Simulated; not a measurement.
# Bi2Cl4Cu2S2, PBE: a self-consistent calculation at fixed positions

Program: an electronic-structure code (development build), plane waves with its own PAW datasets. The cell is a slab in vacuum. It was generated, and needn't be a real material.

## Input

Lengths are in Å, energies in eV and positions fractional. Keys for the starting density, mixing and convergence are left out.

```yaml
crystal:
  lattice:
    - [10.604149, 0.0, 0.0]
    - [0.538907, -3.893589, 0.0]
    - [0.0, 0.0, 20.92598175]
  atoms:
    - { symbol: Bi, position: [0.525641, 0.162709, 0.53639514] }
    - { symbol: Bi, position: [0.911985, 0.450292, 0.60880304] }
    - { symbol: Cl, position: [0.29048, 0.237827, 0.48460649] }
    - { symbol: Cl, position: [0.768845, 0.485967, 0.51180498] }
    - { symbol: Cl, position: [0.524417, 0.575927, 0.40566868] }
    - { symbol: Cl, position: [0.044992, 0.347612, 0.39119696] }
    - { symbol: Cu, position: [0.219925, 0.747286, 0.5801828] }
    - { symbol: Cu, position: [0.873449, 0.930901, 0.43826058] }
    - { symbol: S, position: [0.423137, 0.706061, 0.60308567] }
    - { symbol: S, position: [0.00638, 0.910777, 0.54649992] }
kpoints:
  mp_grid: { grid: [2, 5, 1], shift: [0.5, 0.0, 0.0] }
magnetization:
  spin_polarized: false
scf:
  occupations: { method: fermi_dirac }
hamiltonian:
  pseudopotentials: { kind: paw }
  xc: pbe
basis:
  ecutwfc: 420
```

## Result

- Free energy: -44166.4800 eV per cell, -4416.6480 eV per atom (its zero depends on the PAW datasets)
- Energy extrapolated to zero smearing: -44166.4201 eV per cell
- Valence electrons: 108
- k-points at the start of the run: 5
- Spin: not polarised

Electrons near each atom are the smooth valence density's integral over a sphere (radii in Å: Bi 1.40, Cl 1.28, Cu 1.40, S 1.32). The spheres may overlap, only waves up to 11 Å⁻¹ are summed, and the values aren't ionic charges.

| Atom | Electrons |
|---|---|
| Bi 1 | 12.60 |
| Bi 2 | 12.79 |
| Cl 3 | 6.10 |
| Cl 4 | 6.20 |
| Cl 5 | 6.04 |
| Cl 6 | 6.03 |
| Cu 7 | 18.33 |
| Cu 8 | 17.86 |
| S 9 | 5.35 |
| S 10 | 5.29 |

Long-wave Fourier components of the smooth valence density, as its integral over the cell times exp(-iG·r), in electrons:

| h k l | d, Å | Re | Im |
|---|---|---|---|
| 0 0 1 | 20.926 | -94.9 | 11.2 |
| 1 0 0 | 10.504 | 13.9 | 0.82 |
| 0 0 2 | 10.463 | 61.4 | -17.9 |
| 1 0 1 | 9.388 | -2.14 | -1.67 |
| 1 0 -1 | 9.388 | -19.2 | -0.70 |
| 1 0 2 | 7.413 | -13.1 | 4.39 |
| 1 0 -2 | 7.413 | 18.5 | 0.18 |
| 0 0 3 | 6.975 | -21.2 | 17.8 |
| 1 0 3 | 5.811 | 26.8 | -9.24 |
| 1 0 -3 | 5.811 | -13.9 | 1.30 |
| 2 0 0 | 5.252 | 7.13 | 20.3 |
| 0 0 4 | 5.231 | -11.6 | -12.2 |
| 2 0 1 | 5.094 | -5.83 | -22.5 |
| 2 0 -1 | 5.094 | -3.67 | -12.7 |

This state isn't known to be the ground state.
